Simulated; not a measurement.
# Zn2P4, a composed functional +U: a self-consistent calculation at fixed positions

Program: an electronic-structure code (development build), plane waves with its own PAW datasets. The cell is a known structure type with other elements put in, at an estimated volume. It was generated, and needn't be a real material.

## Input

Lengths are in Å, energies in eV and positions fractional. Keys for the starting density, mixing and convergence are left out.

```yaml
crystal:
  lattice:
    - [0.0, 3.479425, 3.479425]
    - [3.479425, 0.0, 3.479425]
    - [3.479425, 3.479425, 0.0]
  atoms:
    - { symbol: Zn, position: [0.0, 0.0, 0.0] }
    - { symbol: Zn, position: [0.25, 0.25, 0.25] }
    - { symbol: P, position: [0.625, 0.625, 0.625] }
    - { symbol: P, position: [0.125, 0.625, 0.625] }
    - { symbol: P, position: [0.625, 0.625, 0.125] }
    - { symbol: P, position: [0.625, 0.125, 0.625] }
kpoints:
  mp_grid: { grid: [5, 5, 5], shift: [0.0, 0.0, 0.0] }
magnetization:
  spin_polarized: false
scf:
  occupations: { method: fermi_dirac }
  lower_state_search: "off"
hamiltonian:
  pseudopotentials: { kind: paw }
  xc: { exchange: { rpw86: 0.36, pbe: 0.64 }, correlation: pbe }
  hubbard:
    projectors: all-electron-ortho-atomic
    sites: [{ species: Zn, l: d, u_eff: 8.11 }]
basis:
  ecutwfc: 420
```

## Result

- Free energy: -9695.9339 eV per cell, -1615.9890 eV per atom (its zero depends on the PAW datasets)
- Energy extrapolated to zero smearing: -9695.8575 eV per cell
- Valence electrons: 44
- k-points at the start of the run: 10
- Spin: not polarised

Electrons near each atom are the smooth valence density's integral over a sphere (radii in Å: Zn 1.40, P 1.39). The spheres may overlap, only waves up to 11 Å⁻¹ are summed, and the values aren't ionic charges.

| Atom | Electrons |
|---|---|
| Zn 1 | 11.18 |
| Zn 2 | 11.18 |
| P 3 | 4.73 |
| P 4 | 4.73 |
| P 5 | 4.73 |
| P 6 | 4.73 |

Eigenvalues of the Hubbard occupation matrices (for one spin):

- Zn 1 3d: 1.00 1.00 1.00 1.00 1.00
- Zn 2 3d: 1.00 1.00 1.00 1.00 1.00

Long-wave Fourier components of the smooth valence density, as its integral over the cell times exp(-iG·r), in electrons:

| h k l | d, Å | Re | Im |
|---|---|---|---|
| 0 0 1 | 4.018 | 5.69 | -5.69 |
| 0 1 0 | 4.018 | 5.69 | -5.69 |
| 1 0 0 | 4.018 | 5.69 | -5.69 |
| 1 1 1 | 4.018 | 5.69 | 5.69 |
| 1 1 2 | 2.460 | 14.9 | 0.00 |
| 1 2 1 | 2.460 | 14.9 | 0.00 |
| 1 -1 0 | 2.460 | 14.9 | 0.00 |
| 2 1 1 | 2.460 | 14.9 | 0.00 |
| 0 1 -1 | 2.460 | 14.9 | 0.00 |
| 1 0 -1 | 2.460 | 14.9 | 0.00 |
| 0 2 1 | 2.098 | 7.27 | 7.27 |
| 1 2 2 | 2.098 | 7.27 | -7.27 |
| 2 0 1 | 2.098 | 7.27 | 7.27 |
| 2 1 2 | 2.098 | 7.27 | -7.27 |

This state isn't known to be the ground state.
